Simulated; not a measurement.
# LuCa, a composed functional: a self-consistent calculation at fixed positions

Program: an electronic-structure code (development build), plane waves with its own PAW datasets. The cell is a known structure type with other elements put in, at an estimated volume. It was generated, and needn't be a real material.

## Input

Lengths are in Å, energies in eV and positions fractional. Keys for the starting density, mixing and convergence are left out.

```yaml
crystal:
  lattice:
    - [4.069558, 0.0, 0.0]
    - [0.0, 4.069558, 0.0]
    - [0.0, 0.0, 4.069558]
  atoms:
    - { symbol: Lu, position: [0.0, 0.0, 0.0] }
    - { symbol: Ca, position: [0.5, 0.5, 0.5] }
kpoints:
  mp_grid: { grid: [5, 5, 5], shift: [0.0, 0.0, 0.0] }
magnetization:
  spin_polarized: false
scf:
  occupations: { method: fermi_dirac }
  lower_state_search: "off"
hamiltonian:
  pseudopotentials: { kind: paw }
  xc: { exchange: { rpbe: 0.82, slater: 0.18 }, correlation: vwn5 }
basis:
  ecutwfc: 420
```

## Result

- Free energy: -16597.8100 eV per cell, -8298.9050 eV per atom (its zero depends on the PAW datasets)
- Energy extrapolated to zero smearing: -16597.7503 eV per cell
- Valence electrons: 35
- k-points at the start of the run: 10
- Spin: not polarised

Electrons near each atom are the smooth valence density's integral over a sphere (radii in Å: Lu 1.40, Ca 1.40). The spheres may overlap, only waves up to 11 Å⁻¹ are summed, and the values aren't ionic charges.

| Atom | Electrons |
|---|---|
| Lu 1 | 22.76 |
| Ca 2 | 8.48 |

Long-wave Fourier components of the smooth valence density, as its integral over the cell times exp(-iG·r), in electrons:

| h k l | d, Å | Re | Im |
|---|---|---|---|
| 0 0 1 | 4.070 | 12.9 | 0.00 |
| 0 1 0 | 4.070 | 12.9 | 0.00 |
| 1 0 0 | 4.070 | 12.9 | 0.00 |
| 0 1 1 | 2.878 | 22.1 | 0.00 |
| 0 1 -1 | 2.878 | 22.1 | 0.00 |
| 1 0 1 | 2.878 | 22.1 | 0.00 |
| 1 0 -1 | 2.878 | 22.1 | 0.00 |
| 1 1 0 | 2.878 | 22.1 | 0.00 |
| 1 -1 0 | 2.878 | 22.1 | 0.00 |
| 1 1 1 | 2.350 | 10.1 | 0.00 |
| 1 1 -1 | 2.350 | 10.1 | 0.00 |
| 1 -1 1 | 2.350 | 10.1 | 0.00 |
| 1 -1 -1 | 2.350 | 10.1 | 0.00 |
| 0 0 2 | 2.035 | 16.7 | 0.00 |

This state isn't known to be the ground state.
